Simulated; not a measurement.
# Ir, PBE: a self-consistent calculation at fixed positions

Program: an electronic-structure code (development build), plane waves with its own PAW datasets. The system is an isolated atom, molecule or cluster in a periodic box.

## Input

Lengths are in Å, energies in eV and positions fractional. Keys for the starting density, mixing and convergence are left out.

```yaml
crystal:
  lattice:
    - [10.155544, 0.0, 0.0]
    - [0.0, 9.835935, 0.0]
    - [0.0, 0.0, 10.507715]
  atoms:
    - { symbol: Ir, position: [0.5, 0.5, 0.5], spin: 3.0 }
kpoints:
  mp_grid: { grid: [1, 1, 1], shift: [0.0, 0.0, 0.0] }
magnetization:
  spin_polarized: true
scf:
  occupations: { method: fermi_dirac }
hamiltonian:
  pseudopotentials: { kind: paw }
  xc: pbe
basis:
  ecutwfc: 420
```

## Result

- Free energy: -11928.0843 eV per cell, -11928.0843 eV per atom (its zero depends on the PAW datasets)
- Energy extrapolated to zero smearing: -11927.9876 eV per cell
- Valence electrons: 17
- k-points at the start of the run: 1 (the crystal's symmetry wasn't imposed)
- Spin: collinear
- Total spin moment of the cell: about 3.0 μB

Electrons near each atom are the smooth valence density's integral over a sphere (radii in Å: Ir 1.40). The spheres may overlap, only waves up to 11 Å⁻¹ are summed, and the values aren't ionic charges. The spin moments are the program's own, from other spheres that don't overlap.

| Atom | Electrons | Spin moment, μB |
|---|---|---|
| Ir 1 | 15.26 | 3.00 |

Long-wave Fourier components of the smooth valence density, as its integral over the cell times exp(-iG·r), in electrons:

| h k l | d, Å | Re | Im |
|---|---|---|---|
| 0 0 1 | 10.508 | -16.1 | 0.00 |
| 1 0 0 | 10.155 | -16.1 | 0.00 |
| 0 1 0 | 9.836 | -16.0 | 0.00 |
| 1 0 1 | 7.302 | 15.3 | 0.00 |
| 1 0 -1 | 7.302 | 15.3 | 0.00 |
| 0 1 1 | 7.181 | 15.3 | 0.00 |
| 0 1 -1 | 7.181 | 15.3 | 0.00 |
| 1 1 0 | 7.065 | 15.2 | 0.00 |
| 1 -1 0 | 7.065 | 15.2 | 0.00 |
| 1 1 1 | 5.863 | -14.5 | 0.00 |
| 1 1 -1 | 5.863 | -14.5 | 0.00 |
| 1 -1 1 | 5.863 | -14.5 | 0.00 |
| 1 -1 -1 | 5.863 | -14.5 | 0.00 |
| 0 0 2 | 5.254 | 14.0 | 0.00 |

This state isn't known to be the ground state.
